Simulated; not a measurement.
# Cu3O7LaBa2, PBE: a self-consistent calculation at fixed positions

Program: an electronic-structure code (development build), plane waves with its own PAW datasets. The cell is a known structure type with other elements put in, at an estimated volume. It was generated, and needn't be a real material.

## Input

Lengths are in Å, energies in eV and positions fractional. Keys for the starting density, mixing and convergence are left out.

```yaml
crystal:
  lattice:
    - [3.863963, 0.0, 0.0]
    - [0.0, 3.920167, 0.0]
    - [0.0, 0.0, 11.776558]
  atoms:
    - { symbol: Cu, position: [0.0, 0.0, 0.0] }
    - { symbol: O, position: [0.0, 0.5, 0.0] }
    - { symbol: La, position: [0.5, 0.5, 0.5] }
    - { symbol: O, position: [0.5, 0.0, 0.361] }
    - { symbol: O, position: [0.5, 0.0, 0.639] }
    - { symbol: O, position: [0.0, 0.5, 0.357] }
    - { symbol: O, position: [0.0, 0.5, 0.643] }
    - { symbol: Cu, position: [0.0, 0.0, 0.35] }
    - { symbol: Cu, position: [0.0, 0.0, 0.65] }
    - { symbol: O, position: [0.0, 0.0, 0.166] }
    - { symbol: O, position: [0.0, 0.0, 0.834] }
    - { symbol: Ba, position: [0.5, 0.5, 0.1824] }
    - { symbol: Ba, position: [0.5, 0.5, 0.8176] }
kpoints:
  mp_grid: { grid: [5, 5, 2], shift: [0.0, 0.5, 0.0] }
magnetization:
  spin_polarized: false
scf:
  occupations: { method: fermi_dirac }
  lower_state_search: "off"
hamiltonian:
  pseudopotentials: { kind: paw }
  xc: pbe
basis:
  ecutwfc: 420
```

## Result

- Free energy: -42002.4142 eV per cell, -3230.9549 eV per atom (its zero depends on the PAW datasets)
- Energy extrapolated to zero smearing: -42002.3375 eV per cell
- Valence electrons: 130
- k-points at the start of the run: 18
- Spin: not polarised

Electrons near each atom are the smooth valence density's integral over a sphere (radii in Å: Cu 1.40, O 0.95, La 1.40, Ba 1.40). The spheres may overlap, only waves up to 11 Å⁻¹ are summed, and the values aren't ionic charges.

| Atom | Electrons |
|---|---|
| Cu 1 | 18.97 |
| O 2 | 5.59 |
| La 3 | 8.26 |
| O 4 | 5.67 |
| O 5 | 5.67 |
| O 6 | 5.67 |
| O 7 | 5.67 |
| Cu 8 | 19.18 |
| Cu 9 | 19.18 |
| O 10 | 5.60 |
| O 11 | 5.60 |
| Ba 12 | 7.42 |
| Ba 13 | 7.42 |

Long-wave Fourier components of the smooth valence density, as its integral over the cell times exp(-iG·r), in electrons:

| h k l | d, Å | Re | Im |
|---|---|---|---|
| 0 0 1 | 11.777 | -8.88 | 0.00 |
| 0 0 2 | 5.888 | 0.61 | 0.00 |
| 0 0 3 | 3.925 | 43.3 | 0.00 |
| 0 1 0 | 3.920 | 36.6 | 0.00 |
| 1 0 0 | 3.864 | 47.1 | 0.00 |
| 0 1 1 | 3.720 | -1.41 | 0.00 |
| 0 1 -1 | 3.720 | -1.41 | 0.00 |
| 1 0 1 | 3.671 | 9.12 | 0.00 |
| 1 0 -1 | 3.671 | 9.12 | 0.00 |
| 0 1 2 | 3.263 | -2.59 | 0.00 |
| 0 1 -2 | 3.263 | -2.59 | 0.00 |
| 1 0 2 | 3.231 | 5.95 | 0.00 |
| 1 0 -2 | 3.231 | 5.95 | 0.00 |
| 0 0 4 | 2.944 | -22.4 | 0.00 |

This state isn't known to be the ground state.
